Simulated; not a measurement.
# Mn2Ba4Te2O12, a composed functional: a self-consistent calculation at fixed positions

Program: an electronic-structure code (development build), plane waves with its own PAW datasets. The cell is strained, with displaced atoms. It was generated, and needn't be a real material.

## Input

Lengths are in Å, energies in eV and positions fractional. Keys for the starting density, mixing and convergence are left out.

```yaml
crystal:
  lattice:
    - [2.785524, 4.735342, -0.082723]
    - [-2.947452, 1.593967, 4.842003]
    - [5.654661, -3.283138, 4.728504]
  atoms:
    - { symbol: Mn, position: [0.00103, 0.011655, 0.994074] }
    - { symbol: Mn, position: [0.495975, 0.50038, 0.496806] }
    - { symbol: Ba, position: [0.983102, 0.49032, 0.24653] }
    - { symbol: Ba, position: [0.506222, 0.998705, 0.75878] }
    - { symbol: Ba, position: [0.01518, 0.494061, 0.741623] }
    - { symbol: Ba, position: [0.490888, 0.992774, 0.249622] }
    - { symbol: Te, position: [0.995745, 0.990231, 0.499598] }
    - { symbol: Te, position: [0.497033, 0.485479, 0.994022] }
    - { symbol: O, position: [0.229016, 0.238761, 0.489367] }
    - { symbol: O, position: [0.724863, 0.734926, 0.002287] }
    - { symbol: O, position: [0.25652, 0.73868, 0.003688] }
    - { symbol: O, position: [0.762637, 0.221911, 0.484448] }
    - { symbol: O, position: [0.002126, 0.013296, 0.73839] }
    - { symbol: O, position: [0.508425, 0.514312, 0.233857] }
    - { symbol: O, position: [0.231249, 0.775501, 0.495496] }
    - { symbol: O, position: [0.73362, 0.253623, 0.004124] }
    - { symbol: O, position: [0.25122, 0.276456, 0.997253] }
    - { symbol: O, position: [0.759916, 0.757877, 0.511219] }
    - { symbol: O, position: [0.997644, 0.001435, 0.264912] }
    - { symbol: O, position: [0.499519, 0.498317, 0.761937] }
kpoints:
  mp_grid: { grid: [4, 3, 3], shift: [0.0, 0.0, 0.0] }
magnetization:
  spin_polarized: false
scf:
  occupations: { method: tetrahedron }
  lower_state_search: "off"
hamiltonian:
  pseudopotentials: { kind: paw }
  xc: { exchange: r2scan, correlation: pbe }
basis:
  ecutwfc: 500
```

## Result

- Free energy: -52482.6177 eV per cell, -2624.1309 eV per atom (its zero depends on the PAW datasets)
- Valence electrons: 174
- k-points at the start of the run: 19
- Spin: not polarised

Electrons near each atom are the smooth valence density's integral over a sphere (radii in Å: Mn 1.40, Ba 1.40, Te 1.40, O 0.95). The spheres may overlap, only waves up to 11 Å⁻¹ are summed, and the values aren't ionic charges.

| Atom | Electrons |
|---|---|
| Mn 1 | 14.46 |
| Mn 2 | 14.37 |
| Ba 3 | 7.44 |
| Ba 4 | 7.43 |
| Ba 5 | 7.43 |
| Ba 6 | 7.43 |
| Te 7 | 15.73 |
| Te 8 | 15.60 |
| O 9 | 5.82 |
| O 10 | 5.81 |
| O 11 | 5.75 |
| O 12 | 5.82 |
| O 13 | 5.82 |
| O 14 | 5.80 |
| O 15 | 5.86 |
| O 16 | 5.83 |
| O 17 | 5.91 |
| O 18 | 5.86 |
| O 19 | 5.83 |
| O 20 | 5.84 |

Long-wave Fourier components of the smooth valence density, as the integral over the cell of the density times exp(-iG·r), in electrons:

| h k l | d, Å | Re | Im |
|---|---|---|---|
| 0 0 1 | 8.067 | 0.31 | -0.31 |
| 0 1 0 | 5.884 | 0.60 | -1.63 |
| 1 0 0 | 5.492 | 0.43 | -0.11 |
| 0 1 1 | 4.802 | -4.72 | -2.51 |
| 0 1 -1 | 4.707 | -4.93 | -2.63 |
| 1 0 -1 | 4.547 | -6.02 | -0.53 |
| 1 0 1 | 4.532 | -4.19 | -0.17 |
| 1 -1 0 | 4.082 | 46.2 | 2.47 |
| 0 0 2 | 4.034 | 45.9 | 2.77 |
| 1 1 0 | 3.951 | 45.9 | -0.57 |
| 1 -1 -1 | 3.667 | 0.50 | -0.63 |
| 1 -1 1 | 3.617 | -1.49 | 2.45 |
| 1 1 1 | 3.564 | -2.01 | -1.04 |
| 1 1 -1 | 3.532 | 1.95 | -0.28 |

This state isn't known to be the ground state. Spin polarisation was switched off, and a magnetic state may lie much lower.
